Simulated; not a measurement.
# P2K4BeCu, r2SCAN: a self-consistent calculation at fixed positions

Program: an electronic-structure code (development build), plane waves with its own PAW datasets. The cell is a crystal's, with a point defect. It was generated, and needn't be a real material.

## Input

Lengths are in Å, energies in eV and positions fractional. Keys for the starting density, mixing and convergence are left out.

```yaml
crystal:
  lattice:
    - [5.59376, 0.000618, -0.010138]
    - [-2.796345, 4.852158, -0.003152]
    - [-0.015556, -3.249206, 8.429871]
  atoms:
    - { symbol: P, position: [0.067015, 0.146569, 0.235223] }
    - { symbol: P, position: [0.8986, 0.8165, 0.74876] }
    - { symbol: K, position: [0.368105, 0.748636, 0.13615] }
    - { symbol: K, position: [0.57777, 0.212866, 0.860016] }
    - { symbol: K, position: [0.18176, 0.408746, 0.629885] }
    - { symbol: K, position: [0.792237, 0.59354, 0.38067] }
    - { symbol: Be, position: [0.008469, 0.00471, 0.99887] }
    - { symbol: Cu, position: [0.352125, 0.944095, 0.546616] }
kpoints:
  mp_grid: { grid: [4, 4, 2], shift: [0.5, 0.5, 0.0] }
magnetization:
  spin_polarized: false
scf:
  occupations: { method: fermi_dirac }
  lower_state_search: "off"
hamiltonian:
  pseudopotentials: { kind: paw }
  xc: r2scan
basis:
  ecutwfc: 500
```

## Result

- Free energy: -14413.4685 eV per cell, -1801.6836 eV per atom (its zero depends on the PAW datasets)
- Energy extrapolated to zero smearing: -14413.4237 eV per cell
- Valence electrons: 67
- k-points at the start of the run: 16
- Spin: not polarised

Electrons near each atom are the smooth valence density's integral over a sphere (radii in Å: P 1.39, K 1.40, Be 1.31, Cu 1.40). The spheres may overlap, only waves up to 11 Å⁻¹ are summed, and the values aren't ionic charges.

| Atom | Electrons |
|---|---|
| P 1 | 4.40 |
| P 2 | 4.35 |
| K 3 | 7.85 |
| K 4 | 7.88 |
| K 5 | 7.86 |
| K 6 | 7.86 |
| Be 7 | 2.02 |
| Cu 8 | 18.19 |

Long-wave Fourier components of the smooth valence density, as its integral over the cell times exp(-iG·r), in electrons:

| h k l | d, Å | Re | Im |
|---|---|---|---|
| 0 0 1 | 8.424 | -16.5 | 5.80 |
| 0 1 -1 | 4.768 | -12.5 | -10.8 |
| 1 -1 0 | 4.761 | -13.1 | -9.54 |
| 1 0 0 | 4.756 | -8.78 | -14.4 |
| 1 0 -1 | 4.533 | -1.82 | 14.5 |
| 0 1 0 | 4.525 | 10.8 | 6.38 |
| 1 -1 1 | 4.522 | 10.9 | 4.27 |
| 0 0 2 | 4.212 | 6.31 | -9.88 |
| 0 1 -2 | 3.855 | 2.51 | 12.1 |
| 1 -1 -1 | 3.848 | 2.93 | 12.8 |
| 1 0 1 | 3.837 | 4.71 | 7.19 |
| 1 0 -2 | 3.507 | 14.8 | -12.8 |
| 1 -1 2 | 3.495 | 1.66 | 0.64 |
| 0 1 1 | 3.495 | 1.79 | -0.81 |

This state isn't known to be the ground state.
